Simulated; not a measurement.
# CoSe4SnCu2, r2SCAN +U: a self-consistent calculation at fixed positions

Program: an electronic-structure code (development build), plane waves with its own PAW datasets. The cell is a slab in vacuum. It was generated, and needn't be a real material.

## Input

Lengths are in Å, energies in eV and positions fractional. Keys for the starting density, mixing and convergence are left out.

```yaml
crystal:
  lattice:
    - [5.503143, 0.0, 0.0]
    - [-0.082751, 5.657566, 0.0]
    - [0.0, 0.0, 21.27153535]
  atoms:
    - { symbol: Co, position: [0.441534, 0.445559, 0.59014941], spin: 3.0 }
    - { symbol: Se, position: [0.648171, 0.668172, 0.51224609], spin: 0.0 }
    - { symbol: Se, position: [0.730066, 0.168997, 0.40488206], spin: 0.0 }
    - { symbol: Se, position: [0.202555, 0.197941, 0.52318583], spin: 0.0 }
    - { symbol: Se, position: [0.136656, 0.683387, 0.39959504], spin: 0.0 }
    - { symbol: Sn, position: [0.941123, 0.994219, 0.60040496], spin: 0.0 }
    - { symbol: Cu, position: [0.937853, 0.434146, 0.47798329], spin: 1.0 }
    - { symbol: Cu, position: [0.420561, 0.978609, 0.46770613], spin: 1.0 }
kpoints:
  mp_grid: { grid: [3, 3, 1], shift: [0.0, 0.5, 0.0] }
magnetization:
  spin_polarized: true
scf:
  occupations: { method: fermi_dirac, width: 0.0279 }
hamiltonian:
  pseudopotentials: { kind: paw }
  xc: r2scan
  hubbard:
    projectors: all-electron-ortho-atomic
    sites:
      - { species: Co, l: d, u_eff: 5.62 }
      - { species: Cu, l: d, u_eff: 5.13 }
efield:
  axis: 3
  dipole_correction: true
  amplitude: -0.026
basis:
  ecutwfc: 500
```

## Result

- Free energy: -46338.4549 eV per cell, -5792.3069 eV per atom (its zero depends on the PAW datasets)
- Energy extrapolated to zero smearing: -46338.4504 eV per cell
- Valence electrons: 133
- k-points at the start of the run: 5
- Spin: collinear
- Total spin moment of the cell: about 1.4 μB

Electrons near each atom are the smooth valence density's integral over a sphere (radii in Å: Co 1.39, Se 1.40, Sn 1.40, Cu 1.40). The spheres may overlap, only waves up to 11 Å⁻¹ are summed, and the values aren't ionic charges. The spin moments are the program's own, from other spheres that don't overlap.

| Atom | Electrons | Spin moment, μB |
|---|---|---|
| Co 1 | 16.20 | 1.86 |
| Se 2 | 15.16 | -0.03 |
| Se 3 | 14.76 | 0.21 |
| Se 4 | 15.53 | -0.01 |
| Se 5 | 14.67 | -0.51 |
| Sn 6 | 12.07 | 0.01 |
| Cu 7 | 18.97 | -0.06 |
| Cu 8 | 18.87 | -0.02 |

Long-wave Fourier components of the smooth valence density, as its integral over the cell times exp(-iG·r), in electrons:

| h k l | d, Å | Re | Im |
|---|---|---|---|
| 0 0 1 | 21.271 | -120 | -4.06 |
| 0 0 2 | 10.636 | 86.3 | 7.15 |
| 0 0 3 | 7.090 | -45.2 | -8.70 |
| 0 1 0 | 5.658 | -2.78 | -9.91 |
| 1 0 0 | 5.503 | 0.41 | -1.82 |
| 0 1 1 | 5.468 | 6.79 | 6.77 |
| 0 1 -1 | 5.468 | -0.50 | 11.9 |
| 1 0 1 | 5.327 | 3.16 | -2.99 |
| 1 0 -1 | 5.327 | -1.51 | 6.91 |
| 0 0 4 | 5.318 | 11.2 | 8.85 |
| 0 1 2 | 4.995 | -9.75 | -2.36 |
| 0 1 -2 | 4.995 | 1.95 | -13.0 |
| 1 0 2 | 4.887 | -7.99 | 6.07 |
| 1 0 -2 | 4.887 | 0.78 | -10.5 |

This state isn't known to be the ground state.
